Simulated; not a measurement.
# PrO2, a composed functional: a self-consistent calculation at fixed positions

Program: an electronic-structure code (development build), plane waves with its own PAW datasets. The system is an isolated atom, molecule or cluster in a periodic box.

## Input

Lengths are in Å, energies in eV and positions fractional. Keys for the starting density, mixing and convergence are left out.

```yaml
crystal:
  lattice:
    - [10.527357, 0.0, 0.0]
    - [0.0, 10.527357, 0.0]
    - [0.0, 0.0, 10.527357]
  atoms:
    - { symbol: Pr, position: [0.5, 0.5, 0.5] }
    - { symbol: O, position: [0.335185801, 0.404844495, 0.393036735] }
    - { symbol: O, position: [0.335185801, 0.595155505, 0.606963265] }
kpoints:
  mp_grid: { grid: [1, 1, 1], shift: [0.0, 0.0, 0.0] }
magnetization:
  spin_polarized: false
scf:
  occupations: { method: fermi_dirac }
  lower_state_search: standard
hamiltonian:
  pseudopotentials: { kind: paw }
  xc: { exchange: r2scan, correlation: pbe }
basis:
  ecutwfc: 500
```

## Result

- Free energy: -8078.5617 eV per cell, -2692.8539 eV per atom (its zero depends on the PAW datasets)
- Energy extrapolated to zero smearing: -8078.4486 eV per cell
- Valence electrons: 25
- k-points at the start of the run: 1
- Spin: not polarised

Electrons near each atom are the smooth valence density's integral over a sphere (radii in Å: Pr 1.40, O 0.95). The spheres may overlap, only waves up to 11 Å⁻¹ are summed, and the values aren't ionic charges.

| Atom | Electrons |
|---|---|
| Pr 1 | 10.42 |
| O 2 | 5.40 |
| O 3 | 5.40 |

Long-wave Fourier components of the smooth valence density, as its integral over the cell times exp(-iG·r), in electrons:

| h k l | d, Å | Re | Im |
|---|---|---|---|
| 0 0 1 | 10.527 | -21.0 | 0.00 |
| 0 1 0 | 10.527 | -21.6 | 0.00 |
| 1 0 0 | 10.527 | -17.5 | -11.2 |
| 0 1 1 | 7.444 | 13.9 | 0.00 |
| 0 1 -1 | 7.444 | 22.8 | 0.00 |
| 1 0 1 | 7.444 | 15.3 | 8.43 |
| 1 0 -1 | 7.444 | 15.3 | 8.43 |
| 1 1 0 | 7.444 | 15.6 | 8.90 |
| 1 -1 0 | 7.444 | 15.6 | 8.90 |
| 1 1 1 | 6.078 | -11.5 | -3.10 |
| 1 1 -1 | 6.078 | -15.9 | -10.3 |
| 1 -1 1 | 6.078 | -15.9 | -10.3 |
| 1 -1 -1 | 6.078 | -11.5 | -3.10 |
| 0 0 2 | 5.264 | 11.8 | 0.00 |

This state isn't known to be the ground state.
